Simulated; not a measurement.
# Hf2Ag2As2, a composed functional: a self-consistent calculation at fixed positions

Program: an electronic-structure code (development build), plane waves with its own PAW datasets. The cell is a known structure type with other elements put in, at an estimated volume. It was generated, and needn't be a real material.

## Input

Lengths are in Å, energies in eV and positions fractional. Keys for the starting density, mixing and convergence are left out.

```yaml
crystal:
  lattice:
    - [4.319596, 0.0, 0.0]
    - [-2.159798, 3.74088, 0.0]
    - [0.0, 0.0, 7.907655]
  atoms:
    - { symbol: Hf, position: [0.0, 0.0, 0.0] }
    - { symbol: Hf, position: [0.0, 0.0, 0.5] }
    - { symbol: Ag, position: [0.3333, 0.6667, 0.75] }
    - { symbol: Ag, position: [0.6666, 0.3333, 0.25] }
    - { symbol: As, position: [0.3333, 0.6667, 0.25] }
    - { symbol: As, position: [0.6666, 0.3333, 0.75] }
kpoints:
  mp_grid: { grid: [5, 5, 3], shift: [0.0, 0.0, 0.5] }
magnetization:
  spin_polarized: false
scf:
  occupations: { method: fermi_dirac }
  lower_state_search: "off"
hamiltonian:
  pseudopotentials: { kind: paw }
  xc: { exchange: r2scan, correlation: pbesol }
basis:
  ecutwfc: 500
```

## Result

- Free energy: -56454.7429 eV per cell, -9409.1238 eV per atom (its zero depends on the PAW datasets)
- Energy extrapolated to zero smearing: -56454.7026 eV per cell
- Valence electrons: 120
- k-points at the start of the run: 18
- Spin: not polarised

Electrons near each atom are the smooth valence density's integral over a sphere (radii in Å: Hf 1.40, Ag 1.40, As 1.40). The spheres may overlap, only waves up to 11 Å⁻¹ are summed, and the values aren't ionic charges.

| Atom | Electrons |
|---|---|
| Hf 1 | 23.63 |
| Hf 2 | 23.63 |
| Ag 3 | 18.35 |
| Ag 4 | 18.35 |
| As 5 | 14.25 |
| As 6 | 14.25 |

Long-wave Fourier components of the smooth valence density, as its integral over the cell times exp(-iG·r), in electrons:

| h k l | d, Å | Re | Im |
|---|---|---|---|
| 0 0 2 | 3.954 | -12.9 | 0.00 |
| 0 1 0 | 3.741 | 13.2 | 0.00 |
| 1 0 0 | 3.741 | 13.2 | -0.01 |
| 1 -1 0 | 3.741 | 13.2 | -0.01 |
| 0 1 1 | 3.382 | -4.92 | 0.00 |
| 0 1 -1 | 3.382 | 4.92 | 0.00 |
| 1 0 1 | 3.382 | 4.92 | 0.00 |
| 1 0 -1 | 3.382 | -4.92 | 0.00 |
| 1 -1 1 | 3.382 | -4.92 | 0.00 |
| 1 -1 -1 | 3.382 | 4.92 | 0.00 |
| 0 1 2 | 2.717 | 53.2 | 0.00 |
| 0 1 -2 | 2.717 | 53.2 | 0.00 |
| 1 0 2 | 2.717 | 53.2 | 0.01 |
| 1 0 -2 | 2.717 | 53.2 | 0.01 |

This state isn't known to be the ground state.
